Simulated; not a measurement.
# EuBi, PBE: a self-consistent calculation at fixed positions

Program: an electronic-structure code (development build), plane waves with its own PAW datasets. The cell is a known structure type with other elements put in, then strained and with its atoms displaced. It was generated, and needn't be a real material.

## Input

Lengths are in Å, energies in eV and positions fractional. Keys for the starting density, mixing and convergence are left out.

```yaml
crystal:
  lattice:
    - [4.16556, -0.019971, -0.017679]
    - [-0.019971, 4.113963, 0.002084]
    - [-0.017679, 0.002084, 4.117263]
  atoms:
    - { symbol: Eu, position: [0.035337, 0.031529, 0.991628] }
    - { symbol: Bi, position: [0.447072, 0.450829, 0.484199] }
kpoints:
  mp_grid: { grid: [4, 5, 5], shift: [0.5, 0.0, 0.0] }
magnetization:
  spin_polarized: false
scf:
  occupations: { method: fermi_dirac, width: 0.0374 }
  lower_state_search: "off"
hamiltonian:
  pseudopotentials: { kind: paw }
  xc: pbe
basis:
  ecutwfc: 420
```

## Result

- Free energy: -21157.2071 eV per cell, -10578.6035 eV per atom (its zero depends on the PAW datasets)
- Energy extrapolated to zero smearing: -21157.1455 eV per cell
- Valence electrons: 32
- k-points at the start of the run: 50
- Spin: not polarised

Electrons near each atom are the smooth valence density's integral over a sphere (radii in Å: Eu 1.40, Bi 1.40). The spheres may overlap, only waves up to 11 Å⁻¹ are summed, and the values aren't ionic charges.

| Atom | Electrons |
|---|---|
| Eu 1 | 14.69 |
| Bi 2 | 12.90 |

Long-wave Fourier components of the smooth valence density, as its integral over the cell times exp(-iG·r), in electrons:

| h k l | d, Å | Re | Im |
|---|---|---|---|
| 1 0 0 | 4.165 | 1.87 | -6.17 |
| 0 0 1 | 4.117 | 1.61 | -0.41 |
| 0 1 0 | 4.114 | 1.84 | -5.61 |
| 1 -1 0 | 2.941 | 17.2 | -0.04 |
| 1 0 -1 | 2.941 | 16.6 | -0.80 |
| 1 0 1 | 2.916 | 16.2 | 1.59 |
| 1 1 0 | 2.913 | 14.7 | 0.70 |
| 0 1 1 | 2.912 | 16.3 | 1.66 |
| 0 1 -1 | 2.909 | 16.5 | -0.75 |
| 1 -1 -1 | 2.401 | 1.86 | -0.14 |
| 1 -1 1 | 2.386 | 1.91 | -0.48 |
| 1 1 -1 | 2.384 | 1.90 | -6.44 |
| 1 1 1 | 2.372 | 2.91 | -6.56 |
| 2 0 0 | 2.083 | 9.38 | 0.11 |

A later search on this cell and these settings reached a state 31 meV per atom lower, so the state above isn't the ground state.
